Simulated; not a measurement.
# Tl4Ca2O8, a composed functional: a self-consistent calculation at fixed positions

Program: an electronic-structure code (development build), plane waves with its own PAW datasets. The cell matches entry 1000379 of the Crystallography Open Database, at 0.975 times its volume per atom.

## Input

Lengths are in Å, energies in eV and positions fractional. Keys for the starting density, mixing and convergence are left out.

```yaml
crystal:
  lattice:
    - [3.297913, 0.0, 0.0]
    - [1.648957, -5.465284, 0.0]
    - [0.0, 0.0, -10.392072]
  atoms:
    - { symbol: Tl, position: [0.3652, 0.2696, 0.9275] }
    - { symbol: Tl, position: [0.6348, 0.7304, 0.4275] }
    - { symbol: Tl, position: [0.6348, 0.7304, 0.0725] }
    - { symbol: Tl, position: [0.3652, 0.2696, 0.5725] }
    - { symbol: Ca, position: [0.1076, 0.7848, 0.75] }
    - { symbol: Ca, position: [0.8924, 0.2152, 0.25] }
    - { symbol: O, position: [0.287, 0.426, 0.372] }
    - { symbol: O, position: [0.713, 0.574, 0.872] }
    - { symbol: O, position: [0.713, 0.574, 0.628] }
    - { symbol: O, position: [0.287, 0.426, 0.128] }
    - { symbol: O, position: [0.0, 0.0, 0.0] }
    - { symbol: O, position: [0.0, 0.0, 0.5] }
    - { symbol: O, position: [0.461, 0.078, 0.75] }
    - { symbol: O, position: [0.539, 0.922, 0.25] }
kpoints:
  mp_grid: { grid: [6, 4, 2], shift: [0.0, 0.0, 0.0] }
magnetization:
  spin_polarized: false
scf:
  occupations: { method: gaussian, width: 0.0397 }
  lower_state_search: "off"
hamiltonian:
  pseudopotentials: { kind: paw }
  xc:
    exchange: { pbe: { weight: 1.0, kappa: 0.696, mu: 0.189 } }
    correlation: lyp
basis:
  ecutwfc: 420
```

## Result

- Free energy: -53637.3475 eV per cell, -3831.2391 eV per atom (its zero depends on the PAW datasets)
- Energy extrapolated to zero smearing: -53637.3474 eV per cell
- Valence electrons: 120
- k-points at the start of the run: 28
- Spin: not polarised

Electrons near each atom are the smooth valence density's integral over a sphere (radii in Å: Tl 1.40, Ca 1.40, O 0.95). The spheres may overlap, only waves up to 11 Å⁻¹ are summed, and the values aren't ionic charges.

| Atom | Electrons |
|---|---|
| Tl 1 | 11.34 |
| Tl 2 | 11.34 |
| Tl 3 | 11.34 |
| Tl 4 | 11.34 |
| Ca 5 | 8.67 |
| Ca 6 | 8.67 |
| O 7 | 5.59 |
| O 8 | 5.59 |
| O 9 | 5.59 |
| O 10 | 5.59 |
| O 11 | 5.60 |
| O 12 | 5.60 |
| O 13 | 5.68 |
| O 14 | 5.68 |

Long-wave Fourier components of the smooth valence density, as its integral over the cell times exp(-iG·r), in electrons:

| h k l | d, Å | Re | Im |
|---|---|---|---|
| 0 1 0 | 5.465 | -0.53 | 0.00 |
| 0 0 2 | 5.196 | 8.20 | 0.00 |
| 0 1 1 | 4.837 | 0.23 | 0.00 |
| 0 1 -1 | 4.837 | -0.23 | 0.00 |
| 0 1 2 | 3.766 | -3.62 | 0.00 |
| 0 1 -2 | 3.766 | -3.62 | 0.00 |
| 1 0 0 | 3.157 | -13.9 | 0.00 |
| 1 1 0 | 3.157 | -13.9 | 0.00 |
| 1 0 1 | 3.021 | 5.71 | 0.00 |
| 1 0 -1 | 3.021 | -5.71 | 0.00 |
| 1 1 1 | 3.021 | -5.71 | 0.00 |
| 1 1 -1 | 3.021 | 5.71 | 0.00 |
| 0 1 3 | 2.926 | 27.4 | 0.00 |
| 0 1 -3 | 2.926 | -27.4 | 0.00 |

This state isn't known to be the ground state.
